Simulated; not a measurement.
# Te6CrVCs2, PBE +U: a self-consistent calculation at fixed positions

Program: an electronic-structure code (development build), plane waves with its own PAW datasets. The cell is a known structure type with other elements put in, at an estimated volume. It was generated, and needn't be a real material.

## Input

Lengths are in Å, energies in eV and positions fractional. Keys for the starting density, mixing and convergence are left out.

```yaml
crystal:
  lattice:
    - [0.0, 5.197243, 5.197243]
    - [5.197243, 0.0, 5.197243]
    - [5.197243, 5.197243, 0.0]
  atoms:
    - { symbol: Te, position: [0.785, 0.215, 0.215] }
    - { symbol: Te, position: [0.215, 0.785, 0.215] }
    - { symbol: Te, position: [0.215, 0.785, 0.785] }
    - { symbol: Te, position: [0.785, 0.215, 0.785] }
    - { symbol: Te, position: [0.215, 0.215, 0.785] }
    - { symbol: Te, position: [0.785, 0.785, 0.215] }
    - { symbol: Cr, position: [0.5, 0.5, 0.5] }
    - { symbol: V, position: [0.0, 0.0, 0.0] }
    - { symbol: Cs, position: [0.25, 0.25, 0.25] }
    - { symbol: Cs, position: [0.75, 0.75, 0.75] }
kpoints:
  mp_grid: { grid: [3, 3, 3], shift: [0.0, 0.0, 0.0] }
magnetization:
  spin_polarized: false
scf:
  occupations: { method: fermi_dirac }
  lower_state_search: "off"
hamiltonian:
  pseudopotentials: { kind: paw }
  xc: pbe
  hubbard:
    projectors: all-electron-ortho-atomic
    sites: [{ species: Te, l: p, u_eff: 3.8 }]
basis:
  ecutwfc: 420
```

## Result

- Free energy: -59489.9989 eV per cell, -5948.9999 eV per atom (its zero depends on the PAW datasets)
- Energy extrapolated to zero smearing: -59489.7570 eV per cell
- Valence electrons: 141
- k-points at the start of the run: 4
- Spin: not polarised

Electrons near each atom are the smooth valence density's integral over a sphere (radii in Å: Te 1.40, Cr 1.40, V 1.40, Cs 1.40). The spheres may overlap, only waves up to 11 Å⁻¹ are summed, and the values aren't ionic charges.

| Atom | Electrons |
|---|---|
| Te 1 | 14.39 |
| Te 2 | 14.39 |
| Te 3 | 14.39 |
| Te 4 | 14.39 |
| Te 5 | 14.39 |
| Te 6 | 14.39 |
| Cr 7 | 12.73 |
| V 8 | 14.30 |
| Cs 9 | 6.71 |
| Cs 10 | 6.71 |

Eigenvalues of the Hubbard occupation matrices (for one spin):

- Te 1 5p: 0.71 0.76 0.76
- Te 2 5p: 0.71 0.76 0.76
- Te 3 5p: 0.71 0.76 0.76
- Te 4 5p: 0.71 0.76 0.76
- Te 5 5p: 0.71 0.76 0.76
- Te 6 5p: 0.71 0.76 0.76

Long-wave Fourier components of the smooth valence density, as its integral over the cell times exp(-iG·r), in electrons:

| h k l | d, Å | Re | Im |
|---|---|---|---|
| 0 0 1 | 6.001 | 17.0 | 0.00 |
| 0 1 0 | 6.001 | 17.0 | 0.00 |
| 1 0 0 | 6.001 | 17.0 | 0.00 |
| 1 1 1 | 6.001 | 17.0 | 0.00 |
| 0 1 1 | 5.197 | 39.6 | 0.00 |
| 1 0 1 | 5.197 | 39.6 | 0.00 |
| 1 1 0 | 5.197 | 39.6 | 0.00 |
| 0 1 -1 | 3.675 | 10.5 | 0.00 |
| 1 0 -1 | 3.675 | 10.5 | 0.00 |
| 1 1 2 | 3.675 | 10.5 | 0.00 |
| 1 -1 0 | 3.675 | 10.5 | 0.00 |
| 1 2 1 | 3.675 | 10.5 | 0.00 |
| 2 1 1 | 3.675 | 10.5 | 0.00 |
| 0 1 2 | 3.134 | -4.19 | 0.00 |

This state isn't known to be the ground state.
